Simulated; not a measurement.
# Si2Hf, PBE: a self-consistent calculation at fixed positions

Program: an electronic-structure code (development build), plane waves with its own PAW datasets. The cell is a known structure type with other elements put in, then strained and with its atoms displaced. It was generated, and needn't be a real material.

## Input

Lengths are in Å, energies in eV and positions fractional. Keys for the starting density, mixing and convergence are left out.

```yaml
crystal:
  lattice:
    - [3.616652, 0.037375, -0.043077]
    - [-1.775958, 3.08359, 0.029635]
    - [-0.046533, 0.010099, 3.824077]
  atoms:
    - { symbol: Si, position: [0.342689, 0.651548, 0.494863] }
    - { symbol: Si, position: [0.64455, 0.315889, 0.504219] }
    - { symbol: Hf, position: [0.000679, 0.001512, 0.983782] }
kpoints:
  mp_grid: { grid: [6, 6, 5], shift: [0.0, 0.0, 0.0] }
magnetization:
  spin_polarized: false
scf:
  occupations: { method: fermi_dirac }
  lower_state_search: "off"
hamiltonian:
  pseudopotentials: { kind: paw }
  xc: pbe
basis:
  ecutwfc: 420
```

## Result

- Free energy: -16991.7672 eV per cell, -5663.9224 eV per atom (its zero depends on the PAW datasets)
- Energy extrapolated to zero smearing: -16991.7422 eV per cell
- Valence electrons: 34
- k-points at the start of the run: 92
- Spin: not polarised

Electrons near each atom are the smooth valence density's integral over a sphere (radii in Å: Si 1.40, Hf 1.40). The spheres may overlap, only waves up to 11 Å⁻¹ are summed, and the values aren't ionic charges.

| Atom | Electrons |
|---|---|
| Si 1 | 4.55 |
| Si 2 | 4.56 |
| Hf 3 | 24.17 |

Long-wave Fourier components of the smooth valence density, as its integral over the cell times exp(-iG·r), in electrons:

| h k l | d, Å | Re | Im |
|---|---|---|---|
| 0 0 1 | 3.823 | 16.0 | 2.04 |
| 1 0 0 | 3.152 | 16.4 | -0.15 |
| 0 1 0 | 3.102 | 16.6 | -0.32 |
| 1 -1 0 | 3.096 | 16.8 | 0.17 |
| 1 0 -1 | 2.454 | 15.5 | -1.56 |
| 1 -1 -1 | 2.434 | 15.1 | -1.46 |
| 0 1 1 | 2.415 | 15.1 | 1.42 |
| 1 0 1 | 2.411 | 15.2 | 1.46 |
| 0 1 -1 | 2.402 | 14.9 | -1.58 |
| 1 -1 1 | 2.379 | 14.7 | 1.53 |
| 0 0 2 | 1.912 | 11.2 | 2.29 |
| 1 1 0 | 1.811 | 10.4 | -0.17 |
| 2 -1 0 | 1.808 | 10.4 | 0.02 |
| 1 -2 0 | 1.779 | 10.0 | 0.20 |

This state isn't known to be the ground state.
